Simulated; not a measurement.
# Tl6Hf2Si8, r2SCAN: a self-consistent calculation at fixed positions

Program: an electronic-structure code (development build), plane waves with its own PAW datasets. The cell is disordered. It was generated, and needn't be a real material.

## Input

Lengths are in Å, energies in eV and positions fractional. Keys for the starting density, mixing and convergence are left out.

```yaml
crystal:
  lattice:
    - [7.291607, 0.780968, 0.165358]
    - [0.021024, 6.550667, -0.053003]
    - [0.041519, -0.48657, 7.319031]
  atoms:
    - { symbol: Tl, position: [0.206963, 0.895488, 0.083579] }
    - { symbol: Tl, position: [0.396557, 0.498251, 0.525781] }
    - { symbol: Tl, position: [0.777444, 0.865812, 0.118334] }
    - { symbol: Tl, position: [0.155012, 0.103472, 0.707418] }
    - { symbol: Tl, position: [0.049117, 0.62879, 0.341653] }
    - { symbol: Tl, position: [0.512366, 0.800504, 0.810004] }
    - { symbol: Hf, position: [0.308735, 0.350969, 0.047523] }
    - { symbol: Hf, position: [0.028355, 0.625413, 0.773782] }
    - { symbol: Si, position: [0.801908, 0.028387, 0.783723] }
    - { symbol: Si, position: [0.983292, 0.052946, 0.378673] }
    - { symbol: Si, position: [0.93736, 0.216551, 0.053963] }
    - { symbol: Si, position: [0.667914, 0.480492, 0.147901] }
    - { symbol: Si, position: [0.336317, 0.114972, 0.377159] }
    - { symbol: Si, position: [0.816009, 0.393105, 0.508723] }
    - { symbol: Si, position: [0.596146, 0.848143, 0.448879] }
    - { symbol: Si, position: [0.634022, 0.387878, 0.805558] }
kpoints:
  mp_grid: { grid: [3, 3, 3], shift: [0.0, 0.0, 0.5] }
magnetization:
  spin_polarized: false
scf:
  occupations: { method: fermi_dirac, width: 0.0972 }
  lower_state_search: "off"
hamiltonian:
  pseudopotentials: { kind: paw }
  xc: r2scan
basis:
  ecutwfc: 500
```

## Result

- Free energy: -105319.3706 eV per cell, -6582.4607 eV per atom (its zero depends on the PAW datasets)
- Energy extrapolated to zero smearing: -105319.2346 eV per cell
- Valence electrons: 162
- k-points at the start of the run: 14
- Spin: not polarised

Electrons near each atom are the smooth valence density's integral over a sphere (radii in Å: Tl 1.40, Hf 1.40, Si 1.40). The spheres may overlap, only waves up to 11 Å⁻¹ are summed, and the values aren't ionic charges.

| Atom | Electrons |
|---|---|
| Tl 1 | 11.50 |
| Tl 2 | 11.40 |
| Tl 3 | 11.51 |
| Tl 4 | 11.44 |
| Tl 5 | 11.44 |
| Tl 6 | 11.44 |
| Hf 7 | 23.71 |
| Hf 8 | 23.68 |
| Si 9 | 3.28 |
| Si 10 | 3.27 |
| Si 11 | 3.31 |
| Si 12 | 3.13 |
| Si 13 | 3.23 |
| Si 14 | 3.15 |
| Si 15 | 3.03 |
| Si 16 | 3.29 |

Long-wave Fourier components of the smooth valence density, as its integral over the cell times exp(-iG·r), in electrons:

| h k l | d, Å | Re | Im |
|---|---|---|---|
| 0 0 1 | 7.312 | 24.2 | 14.3 |
| 1 0 0 | 7.288 | 17.2 | -33.5 |
| 0 1 0 | 6.492 | -17.8 | 16.3 |
| 1 0 1 | 5.239 | 0.31 | -2.82 |
| 1 1 0 | 5.140 | -18.4 | 27.5 |
| 1 0 -1 | 5.087 | -4.47 | -17.2 |
| 0 1 -1 | 5.052 | 15.7 | 2.00 |
| 0 1 1 | 4.679 | -3.31 | -10.3 |
| 1 -1 0 | 4.600 | 15.1 | -2.95 |
| 1 1 -1 | 4.287 | -21.2 | 15.3 |
| 1 1 1 | 4.128 | -3.45 | 4.80 |
| 1 -1 1 | 4.029 | 14.8 | -12.3 |
| 1 -1 -1 | 3.771 | 11.6 | 14.1 |
| 0 0 2 | 3.656 | -5.25 | -11.0 |

This state isn't known to be the ground state.
